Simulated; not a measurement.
# Mn2O6BaEr, PBE: a self-consistent calculation at fixed positions

Program: an electronic-structure code (development build), plane waves with its own PAW datasets. The cell is disordered. It was generated, and needn't be a real material.

## Input

Lengths are in Å, energies in eV and positions fractional. Keys for the starting density, mixing and convergence are left out.

```yaml
crystal:
  lattice:
    - [4.430966, -0.170729, 0.750293]
    - [-0.304724, 5.841938, -0.044033]
    - [-0.503232, -0.909579, 4.504115]
  atoms:
    - { symbol: Mn, position: [0.860919, 0.230182, 0.247037] }
    - { symbol: Mn, position: [0.697782, 0.352576, 0.81011] }
    - { symbol: O, position: [0.954865, 0.620719, 0.070141] }
    - { symbol: O, position: [0.084785, 0.556803, 0.517266] }
    - { symbol: O, position: [0.5052, 0.114338, 0.491862] }
    - { symbol: O, position: [0.299355, 0.189597, 0.263364] }
    - { symbol: Ba, position: [0.477395, 0.800778, 0.049411] }
    - { symbol: Er, position: [0.028723, 0.968401, 0.635516] }
    - { symbol: O, position: [0.226262, 0.376128, 0.886917] }
    - { symbol: O, position: [0.504961, 0.424865, 0.364852] }
kpoints:
  mp_grid: { grid: [4, 3, 4], shift: [0.0, 0.5, 0.5] }
magnetization:
  spin_polarized: false
scf:
  occupations: { method: fermi_dirac }
  lower_state_search: "off"
hamiltonian:
  pseudopotentials: { kind: paw }
  xc: pbe
basis:
  ecutwfc: 420
```

## Result

- Free energy: -29224.3346 eV per cell, -2922.4335 eV per atom (its zero depends on the PAW datasets)
- Energy extrapolated to zero smearing: -29223.9615 eV per cell
- Valence electrons: 98
- k-points at the start of the run: 24
- Spin: not polarised

Electrons near each atom are the smooth valence density's integral over a sphere (radii in Å: Mn 1.40, O 0.95, Ba 1.40, Er 1.40). The spheres may overlap, only waves up to 11 Å⁻¹ are summed, and the values aren't ionic charges.

| Atom | Electrons |
|---|---|
| Mn 1 | 14.85 |
| Mn 2 | 14.65 |
| O 3 | 5.53 |
| O 4 | 5.42 |
| O 5 | 5.72 |
| O 6 | 5.64 |
| Ba 7 | 7.62 |
| Er 8 | 20.15 |
| O 9 | 5.47 |
| O 10 | 5.51 |

Long-wave Fourier components of the smooth valence density, as its integral over the cell times exp(-iG·r), in electrons:

| h k l | d, Å | Re | Im |
|---|---|---|---|
| 0 1 0 | 5.716 | 2.67 | -22.6 |
| 0 0 1 | 4.526 | -6.62 | 3.10 |
| 1 0 0 | 4.474 | 14.1 | 6.39 |
| 0 1 -1 | 3.939 | -7.54 | -1.21 |
| 1 -1 0 | 3.668 | -1.61 | -10.6 |
| 1 1 0 | 3.394 | 20.2 | 0.34 |
| 1 0 1 | 3.258 | -6.27 | 11.8 |
| 0 1 1 | 3.255 | -19.3 | 5.23 |
| 1 0 -1 | 3.111 | -6.68 | -0.74 |
| 1 -1 1 | 3.106 | 4.36 | 15.2 |
| 0 2 0 | 2.858 | 1.61 | 7.62 |
| 1 1 -1 | 2.826 | -4.76 | -19.4 |
| 0 2 -1 | 2.660 | 2.71 | -12.4 |
| 1 -1 -1 | 2.648 | -17.9 | -2.39 |

This state isn't known to be the ground state.
